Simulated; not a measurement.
# Ga4YLiP, a composed functional: a self-consistent calculation at fixed positions

Program: an electronic-structure code (development build), plane waves with its own PAW datasets. The cell is a crystal's, with a point defect. It was generated, and needn't be a real material.

## Input

Lengths are in Å, energies in eV and positions fractional. Keys for the starting density, mixing and convergence are left out.

```yaml
crystal:
  lattice:
    - [4.534932, -0.002291, -0.005677]
    - [-2.26945, 3.928767, 0.001439]
    - [-0.009036, -0.002571, 7.232045]
  atoms:
    - { symbol: Ga, position: [0.708397, 0.392537, 0.183599] }
    - { symbol: Ga, position: [0.676114, 0.350757, 0.77583] }
    - { symbol: Ga, position: [0.299994, 0.651125, 0.314959] }
    - { symbol: Ga, position: [0.327833, 0.703872, 0.6834] }
    - { symbol: "Y", position: [0.989869, 0.978068, 0.030351] }
    - { symbol: Li, position: [0.991923, 0.944363, 0.490661] }
    - { symbol: P, position: [0.473687, 0.986589, 0.475243] }
kpoints:
  mp_grid: { grid: [5, 5, 3], shift: [0.0, 0.0, 0.5] }
magnetization:
  spin_polarized: false
scf:
  occupations: { method: fermi_dirac }
  lower_state_search: "off"
hamiltonian:
  pseudopotentials: { kind: paw }
  xc: { exchange: r2scan, correlation: pbe }
total_charge: -2
basis:
  ecutwfc: 500
```

## Result

- Free energy: -19957.5151 eV per cell, -2851.0736 eV per atom (its zero depends on the PAW datasets)
- Energy extrapolated to zero smearing: -19957.4637 eV per cell
- Valence electrons: 73
- k-points at the start of the run: 38
- Spin: not polarised

Electrons near each atom are the smooth valence density's integral over a sphere (radii in Å: Ga 1.40, Y 1.40, Li 1.40, P 1.39). The spheres may overlap, only waves up to 11 Å⁻¹ are summed, and the values aren't ionic charges.

| Atom | Electrons |
|---|---|
| Ga 1 | 12.41 |
| Ga 2 | 12.19 |
| Ga 3 | 13.06 |
| Ga 4 | 12.83 |
| Y 5 | 9.09 |
| Li 6 | 3.27 |
| P 7 | 6.50 |

Long-wave Fourier components of the smooth valence density, as its integral over the cell times exp(-iG·r), in electrons:

| h k l | d, Å | Re | Im |
|---|---|---|---|
| 0 0 1 | 7.232 | -0.42 | -1.80 |
| 1 -1 0 | 3.929 | -16.4 | -4.49 |
| 0 1 0 | 3.928 | -11.6 | 5.48 |
| 1 0 0 | 3.926 | -9.28 | 0.32 |
| 0 0 2 | 3.616 | -19.4 | -5.72 |
| 1 -1 -1 | 3.455 | 8.04 | -7.91 |
| 1 0 -1 | 3.454 | 8.22 | 17.6 |
| 0 1 -1 | 3.453 | -0.25 | -13.1 |
| 0 1 1 | 3.450 | 2.09 | -8.48 |
| 1 -1 1 | 3.450 | 10.4 | -13.4 |
| 1 0 1 | 3.446 | 7.01 | 8.83 |
| 1 -1 -2 | 2.663 | 21.7 | 2.57 |
| 1 0 -2 | 2.663 | 9.76 | -1.62 |
| 0 1 -2 | 2.661 | 22.0 | 0.63 |

This state isn't known to be the ground state.
